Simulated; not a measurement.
# DyNa15Cl16, r2SCAN: a self-consistent calculation at fixed positions

Program: an electronic-structure code (development build), plane waves with its own PAW datasets. The cell is a crystal's, with a point defect. It was generated, and needn't be a real material.

## Input

Lengths are in Å, energies in eV and positions fractional. Keys for the starting density, mixing and convergence are left out.

```yaml
crystal:
  lattice:
    - [-5.63548841, 5.63548841, 5.63548841]
    - [5.63548841, -5.63548841, 5.63548841]
    - [5.63548841, 5.63548841, -5.63548841]
  atoms:
    - { symbol: Dy, position: [0.0, 0.0, 0.0], spin: 5.0 }
    - { symbol: Na, position: [0.0, 0.25, 0.75] }
    - { symbol: Na, position: [0.0, 0.5, 0.5] }
    - { symbol: Na, position: [0.0, 0.75, 0.25] }
    - { symbol: Na, position: [0.25, 0.0, 0.75] }
    - { symbol: Na, position: [0.25, 0.25, 0.5] }
    - { symbol: Na, position: [0.25, 0.5, 0.25] }
    - { symbol: Na, position: [0.25, 0.75, 0.0] }
    - { symbol: Na, position: [0.5, 0.0, 0.5] }
    - { symbol: Na, position: [0.5, 0.25, 0.25] }
    - { symbol: Na, position: [0.5, 0.5, 0.0] }
    - { symbol: Na, position: [0.5, 0.75, 0.75] }
    - { symbol: Na, position: [0.75, 0.0, 0.25] }
    - { symbol: Na, position: [0.75, 0.25, 0.0] }
    - { symbol: Na, position: [0.75, 0.5, 0.75] }
    - { symbol: Na, position: [0.75, 0.75, 0.5] }
    - { symbol: Cl, position: [0.5, 0.5, 0.5] }
    - { symbol: Cl, position: [0.5, 0.75, 0.25] }
    - { symbol: Cl, position: [0.5, 0.0, 0.0] }
    - { symbol: Cl, position: [0.5, 0.25, 0.75] }
    - { symbol: Cl, position: [0.75, 0.5, 0.25] }
    - { symbol: Cl, position: [0.740035344, 0.740035344, 0.0] }
    - { symbol: Cl, position: [0.740035344, 0.0, 0.740035344] }
    - { symbol: Cl, position: [0.75, 0.25, 0.5] }
    - { symbol: Cl, position: [0.0, 0.5, 0.0] }
    - { symbol: Cl, position: [0.0, 0.740035344, 0.740035344] }
    - { symbol: Cl, position: [0.0, 0.0, 0.5] }
    - { symbol: Cl, position: [0.0, 0.259964656, 0.259964656] }
    - { symbol: Cl, position: [0.25, 0.5, 0.75] }
    - { symbol: Cl, position: [0.25, 0.75, 0.5] }
    - { symbol: Cl, position: [0.259964656, 0.0, 0.259964656] }
    - { symbol: Cl, position: [0.259964656, 0.259964656, 0.0] }
kpoints:
  mp_grid: { grid: [3, 3, 3], shift: [0.5, 0.5, 0.5] }
magnetization:
  spin_polarized: true
scf:
  occupations: { method: fermi_dirac }
hamiltonian:
  pseudopotentials: { kind: paw }
  xc: r2scan
basis:
  ecutwfc: 500
total_charge: 2
```

## Result

- Free energy: -50359.5064 eV per cell, -1573.7346 eV per atom (its zero depends on the PAW datasets)
- Energy extrapolated to zero smearing: -50359.4254 eV per cell
- Valence electrons: 265
- k-points at the start of the run: 14 (the crystal's symmetry wasn't imposed)
- Spin: collinear

Electrons near each atom are the smooth valence density's integral over a sphere (radii in Å: Dy 1.40, Na 1.40, Cl 1.28). The spheres may overlap, only waves up to 11 Å⁻¹ are summed, and the values aren't ionic charges. The spin moments are the program's own, from other spheres that don't overlap.

| Atom | Electrons | Spin moment, μB |
|---|---|---|
| Dy 1 | 17.42 | 4.78 |
| Na 2 | 8.24 | 0.00 |
| Na 3 | 8.26 | 0.00 |
| Na 4 | 8.24 | 0.00 |
| Na 5 | 8.24 | 0.00 |
| Na 6 | 8.24 | 0.00 |
| Na 7 | 8.24 | 0.00 |
| Na 8 | 8.24 | 0.00 |
| Na 9 | 8.26 | 0.00 |
| Na 10 | 8.24 | 0.00 |
| Na 11 | 8.26 | 0.00 |
| Na 12 | 8.24 | 0.00 |
| Na 13 | 8.24 | 0.00 |
| Na 14 | 8.24 | 0.00 |
| Na 15 | 8.24 | 0.00 |
| Na 16 | 8.24 | 0.00 |
| Cl 17 | 6.24 | 0.00 |
| Cl 18 | 6.23 | 0.00 |
| Cl 19 | 6.24 | 0.00 |
| Cl 20 | 6.23 | 0.00 |
| Cl 21 | 6.23 | 0.00 |
| Cl 22 | 6.23 | 0.00 |
| Cl 23 | 6.23 | -0.01 |
| Cl 24 | 6.23 | 0.00 |
| Cl 25 | 6.24 | 0.00 |
| Cl 26 | 6.23 | 0.00 |
| Cl 27 | 6.24 | 0.00 |
| Cl 28 | 6.23 | 0.00 |
| Cl 29 | 6.23 | 0.00 |
| Cl 30 | 6.23 | 0.00 |
| Cl 31 | 6.23 | -0.01 |
| Cl 32 | 6.23 | 0.00 |

Long-wave Fourier components of the smooth valence density, as its integral over the cell times exp(-iG·r), in electrons:

| h k l | d, Å | Re | Im |
|---|---|---|---|
| 0 0 1 | 7.970 | 7.83 | 0.00 |
| 0 1 0 | 7.970 | 7.84 | 0.00 |
| 0 1 -1 | 7.970 | 7.83 | 0.00 |
| 1 0 0 | 7.970 | 7.83 | 0.00 |
| 1 0 -1 | 7.970 | 7.84 | 0.00 |
| 1 -1 0 | 7.970 | 7.83 | 0.00 |
| 1 1 -1 | 5.636 | 8.56 | 0.00 |
| 1 -1 1 | 5.636 | 8.55 | 0.00 |
| 1 -1 -1 | 5.636 | 8.56 | 0.00 |
| 0 2 -1 | 4.601 | 6.92 | 0.00 |
| 1 1 0 | 4.601 | 6.92 | 0.00 |
| 1 1 -2 | 4.601 | 6.92 | 0.00 |
| 2 0 -1 | 4.601 | 6.92 | 0.00 |
| 0 1 1 | 4.601 | 6.92 | 0.00 |

This state isn't known to be the ground state. An open f shell has many self-consistent states, and a run often ends in a higher one.
